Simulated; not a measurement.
# Lu4Zn4As6, a composed functional: a self-consistent calculation at fixed positions

Program: an electronic-structure code (development build), plane waves with its own PAW datasets. The cell is a known structure type with other elements put in, at an estimated volume. It was generated, and needn't be a real material.

## Input

Lengths are in Å, energies in eV and positions fractional. Keys for the starting density, mixing and convergence are left out.

```yaml
crystal:
  lattice:
    - [0.0, 4.116563, 0.0]
    - [7.80485, -2.058281, 0.0]
    - [-0.994969, 2.058281, -9.280367]
  atoms:
    - { symbol: Lu, position: [0.26694, 0.86979, 0.33591] }
    - { symbol: Lu, position: [0.73306, 0.13021, 0.66409] }
    - { symbol: Lu, position: [0.39248, 0.73675, 0.95179] }
    - { symbol: Lu, position: [0.60752, 0.26325, 0.04821] }
    - { symbol: Zn, position: [0.03802, 0.76172, 0.68568] }
    - { symbol: Zn, position: [0.96198, 0.23828, 0.31432] }
    - { symbol: Zn, position: [0.4113, 0.4737, 0.6511] }
    - { symbol: Zn, position: [0.5887, 0.5263, 0.3489] }
    - { symbol: As, position: [0.07517, 0.02567, 0.87533] }
    - { symbol: As, position: [0.92483, 0.97433, 0.12467] }
    - { symbol: As, position: [0.15194, 0.50662, 0.20274] }
    - { symbol: As, position: [0.84806, 0.49338, 0.79726] }
    - { symbol: As, position: [0.3892, 0.23654, 0.45814] }
    - { symbol: As, position: [0.6108, 0.76346, 0.54186] }
kpoints:
  mp_grid: { grid: [5, 3, 2], shift: [0.5, 0.5, 0.5] }
magnetization:
  spin_polarized: false
scf:
  occupations: { method: fermi_dirac }
  lower_state_search: "off"
hamiltonian:
  pseudopotentials: { kind: paw }
  xc: { exchange: r2scan, correlation: pbesol }
basis:
  ecutwfc: 500
```

## Result

- Free energy: -101575.2308 eV per cell, -7255.3736 eV per atom (its zero depends on the PAW datasets)
- Energy extrapolated to zero smearing: -101575.1232 eV per cell
- Valence electrons: 238
- k-points at the start of the run: 15
- Spin: not polarised

Electrons near each atom are the smooth valence density's integral over a sphere (radii in Å: Lu 1.40, Zn 1.40, As 1.40). The spheres may overlap, only waves up to 11 Å⁻¹ are summed, and the values aren't ionic charges.

| Atom | Electrons |
|---|---|
| Lu 1 | 22.74 |
| Lu 2 | 22.74 |
| Lu 3 | 22.72 |
| Lu 4 | 22.72 |
| Zn 5 | 11.46 |
| Zn 6 | 11.46 |
| Zn 7 | 11.42 |
| Zn 8 | 11.42 |
| As 9 | 14.30 |
| As 10 | 14.30 |
| As 11 | 14.34 |
| As 12 | 14.34 |
| As 13 | 14.42 |
| As 14 | 14.42 |

Long-wave Fourier components of the smooth valence density, as its integral over the cell times exp(-iG·r), in electrons:

| h k l | d, Å | Re | Im |
|---|---|---|---|
| 0 0 1 | 9.280 | -0.39 | 0.00 |
| 0 1 0 | 7.760 | 9.47 | 0.00 |
| 0 1 -1 | 6.293 | 6.38 | 0.00 |
| 0 1 1 | 5.663 | -3.64 | 0.00 |
| 0 0 2 | 4.640 | -5.11 | 0.00 |
| 0 1 -2 | 4.184 | 32.1 | 0.00 |
| 1 0 0 | 3.913 | -15.8 | 0.00 |
| 1 -1 1 | 3.913 | -15.8 | 0.00 |
| 0 2 0 | 3.880 | -19.3 | 0.00 |
| 1 0 1 | 3.869 | -16.9 | 0.00 |
| 1 -1 0 | 3.869 | -16.9 | 0.00 |
| 0 1 2 | 3.808 | -9.27 | 0.00 |
| 0 2 -1 | 3.724 | -23.3 | 0.00 |
| 0 2 1 | 3.451 | 34.2 | 0.00 |

This state isn't known to be the ground state.
